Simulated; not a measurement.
# P2Rb2Br6, LDA: a self-consistent calculation at fixed positions

Program: an electronic-structure code (development build), plane waves with its own PAW datasets. The cell is a crystal's, with a point defect. It was generated, and needn't be a real material.

## Input

Lengths are in Å, energies in eV and positions fractional. Keys for the starting density, mixing and convergence are left out.

```yaml
crystal:
  lattice:
    - [3.264318, 3.816897, 5.531235]
    - [3.468941, -4.070473, 5.584736]
    - [8.38326, -0.22508, 0.187765]
  atoms:
    - { symbol: P, position: [0.028845, 0.977841, 0.990584] }
    - { symbol: P, position: [0.46648, 0.53288, 0.485524] }
    - { symbol: Rb, position: [0.736198, 0.715336, 0.777285] }
    - { symbol: Br, position: [0.262901, 0.275625, 0.2381] }
    - { symbol: Rb, position: [0.278255, 0.820739, 0.187593] }
    - { symbol: Br, position: [0.221409, 0.717532, 0.836402] }
    - { symbol: Br, position: [0.72691, 0.225631, 0.807966] }
    - { symbol: Br, position: [0.809795, 0.219395, 0.205051] }
    - { symbol: Br, position: [0.718633, 0.718105, 0.312375] }
    - { symbol: Br, position: [0.294754, 0.274001, 0.637411] }
kpoints:
  mp_grid: { grid: [3, 3, 3], shift: [0.0, 0.5, 0.5] }
magnetization:
  spin_polarized: false
scf:
  occupations: { method: fermi_dirac }
  lower_state_search: "off"
hamiltonian:
  pseudopotentials: { kind: paw }
  xc: lda
basis:
  ecutwfc: 420
```

## Result

- Free energy: -23958.1451 eV per cell, -2395.8145 eV per atom (its zero depends on the PAW datasets)
- Energy extrapolated to zero smearing: -23958.0154 eV per cell
- Valence electrons: 70
- k-points at the start of the run: 14
- Spin: not polarised

Electrons near each atom are the smooth valence density's integral over a sphere (radii in Å: P 1.39, Rb 1.40, Br 1.40). The spheres may overlap, only waves up to 11 Å⁻¹ are summed, and the values aren't ionic charges.

| Atom | Electrons |
|---|---|
| P 1 | 4.07 |
| P 2 | 4.10 |
| Rb 3 | 7.41 |
| Br 4 | 5.90 |
| Rb 5 | 7.56 |
| Br 6 | 5.98 |
| Br 7 | 5.90 |
| Br 8 | 5.94 |
| Br 9 | 5.99 |
| Br 10 | 5.96 |

Long-wave Fourier components of the smooth valence density, as its integral over the cell times exp(-iG·r), in electrons:

| h k l | d, Å | Re | Im |
|---|---|---|---|
| 0 0 1 | 7.069 | 5.31 | -1.94 |
| 0 1 0 | 6.435 | -0.54 | 2.97 |
| 1 0 0 | 6.361 | -2.74 | -1.81 |
| 1 1 1 | 6.249 | 3.68 | -2.48 |
| 0 1 1 | 5.878 | 7.00 | 0.07 |
| 1 0 1 | 5.569 | 3.50 | -0.28 |
| 1 1 0 | 5.481 | 6.47 | -2.07 |
| 1 0 -1 | 4.181 | 11.3 | 0.50 |
| 1 1 2 | 4.154 | 5.06 | 4.11 |
| 0 1 -1 | 4.104 | 8.34 | 5.93 |
| 1 -1 0 | 3.939 | 5.48 | 0.34 |
| 1 2 1 | 3.856 | 6.16 | -5.04 |
| 2 1 1 | 3.735 | 4.78 | 0.51 |
| 0 1 2 | 3.682 | -8.35 | -3.98 |

This state isn't known to be the ground state.
